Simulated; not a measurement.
# NSnIr3, r2SCAN: a self-consistent calculation at fixed positions

Program: an electronic-structure code (development build), plane waves with its own PAW datasets. The cell is a known structure type with other elements put in, at an estimated volume. It was generated, and needn't be a real material.

## Input

Lengths are in Å, energies in eV and positions fractional. Keys for the starting density, mixing and convergence are left out.

```yaml
crystal:
  lattice:
    - [4.3338, 0.0, 0.0]
    - [0.0, 4.3338, 0.0]
    - [0.0, 0.0, 4.3338]
  atoms:
    - { symbol: "N", position: [0.0, 0.0, 0.0] }
    - { symbol: Sn, position: [0.5, 0.5, 0.5] }
    - { symbol: Ir, position: [0.0, 0.5, 0.5] }
    - { symbol: Ir, position: [0.5, 0.0, 0.5] }
    - { symbol: Ir, position: [0.5, 0.5, 0.0] }
kpoints:
  mp_grid: { grid: [4, 4, 4], shift: [0.0, 0.0, 0.0] }
magnetization:
  spin_polarized: false
scf:
  occupations: { method: fermi_dirac }
  lower_state_search: "off"
hamiltonian:
  pseudopotentials: { kind: paw }
  xc: r2scan
basis:
  ecutwfc: 500
```

## Result

- Free energy: -42247.5581 eV per cell, -8449.5116 eV per atom (its zero depends on the PAW datasets)
- Energy extrapolated to zero smearing: -42247.4102 eV per cell
- Valence electrons: 70
- k-points at the start of the run: 10
- Spin: not polarised

Electrons near each atom are the smooth valence density's integral over a sphere (radii in Å: N 1.02, Sn 1.40, Ir 1.40). The spheres may overlap, only waves up to 11 Å⁻¹ are summed, and the values aren't ionic charges.

| Atom | Electrons |
|---|---|
| N 1 | 4.10 |
| Sn 2 | 15.23 |
| Ir 3 | 16.40 |
| Ir 4 | 16.40 |
| Ir 5 | 16.40 |

Long-wave Fourier components of the smooth valence density, as its integral over the cell times exp(-iG·r), in electrons:

| h k l | d, Å | Re | Im |
|---|---|---|---|
| 0 0 1 | 4.334 | -19.4 | 0.00 |
| 0 1 0 | 4.334 | -19.4 | 0.00 |
| 1 0 0 | 4.334 | -19.4 | 0.00 |
| 0 1 1 | 3.064 | 1.44 | 0.00 |
| 0 1 -1 | 3.064 | 1.44 | 0.00 |
| 1 0 1 | 3.064 | 1.44 | 0.00 |
| 1 0 -1 | 3.064 | 1.44 | 0.00 |
| 1 1 0 | 3.064 | 1.44 | 0.00 |
| 1 -1 0 | 3.064 | 1.44 | 0.00 |
| 1 1 1 | 2.502 | 20.2 | 0.00 |
| 1 1 -1 | 2.502 | 20.2 | 0.00 |
| 1 -1 1 | 2.502 | 20.2 | 0.00 |
| 1 -1 -1 | 2.502 | 20.2 | 0.00 |
| 0 0 2 | 2.167 | 27.8 | 0.00 |

This state isn't known to be the ground state.
